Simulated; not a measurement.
# Hf2Ge2Mg2, PBE: a self-consistent calculation at fixed positions

Program: an electronic-structure code (development build), plane waves with its own PAW datasets. The cell is a known structure type with other elements put in, at an estimated volume. It was generated, and needn't be a real material.

## Input

Lengths are in Å, energies in eV and positions fractional. Keys for the starting density, mixing and convergence are left out.

```yaml
crystal:
  lattice:
    - [4.104156, 0.0, 0.0]
    - [0.0, 4.104156, 0.0]
    - [0.0, 0.0, 6.773408]
  atoms:
    - { symbol: Hf, position: [0.75, 0.25, 0.5] }
    - { symbol: Hf, position: [0.25, 0.75, 0.5] }
    - { symbol: Ge, position: [0.25, 0.25, 0.7483] }
    - { symbol: Ge, position: [0.75, 0.75, 0.2517] }
    - { symbol: Mg, position: [0.25, 0.25, 0.1623] }
    - { symbol: Mg, position: [0.75, 0.75, 0.8377] }
kpoints:
  mp_grid: { grid: [5, 5, 3], shift: [0.5, 0.5, 0.5] }
magnetization:
  spin_polarized: false
scf:
  occupations: { method: fermi_dirac, width: 0.1464 }
  lower_state_search: "off"
hamiltonian:
  pseudopotentials: { kind: paw }
  xc: pbe
basis:
  ecutwfc: 420
```

## Result

- Free energy: -43881.4288 eV per cell, -7313.5715 eV per atom (its zero depends on the PAW datasets)
- Energy extrapolated to zero smearing: -43881.3023 eV per cell
- Valence electrons: 100
- k-points at the start of the run: 12
- Spin: not polarised

Electrons near each atom are the smooth valence density's integral over a sphere (radii in Å: Hf 1.40, Ge 1.40, Mg 1.40). The spheres may overlap, only waves up to 11 Å⁻¹ are summed, and the values aren't ionic charges.

| Atom | Electrons |
|---|---|
| Hf 1 | 24.40 |
| Hf 2 | 24.40 |
| Ge 3 | 13.31 |
| Ge 4 | 13.31 |
| Mg 5 | 8.96 |
| Mg 6 | 8.96 |

Long-wave Fourier components of the smooth valence density, as its integral over the cell times exp(-iG·r), in electrons:

| h k l | d, Å | Re | Im |
|---|---|---|---|
| 0 0 1 | 6.773 | -38.3 | 0.00 |
| 0 1 1 | 3.510 | 8.20 | 0.00 |
| 0 1 -1 | 3.510 | -8.20 | 0.00 |
| 1 0 1 | 3.510 | 8.20 | 0.00 |
| 1 0 -1 | 3.510 | -8.20 | 0.00 |
| 0 0 2 | 3.387 | 9.96 | 0.00 |
| 1 1 0 | 2.902 | 0.95 | 0.00 |
| 1 -1 0 | 2.902 | -0.95 | 0.00 |
| 1 1 1 | 2.667 | -38.7 | 0.00 |
| 1 1 -1 | 2.667 | -38.7 | 0.00 |
| 1 -1 1 | 2.667 | 38.7 | 0.00 |
| 1 -1 -1 | 2.667 | 38.7 | 0.00 |
| 0 1 2 | 2.612 | -12.2 | 0.00 |
| 0 1 -2 | 2.612 | 12.2 | 0.00 |

This state isn't known to be the ground state.
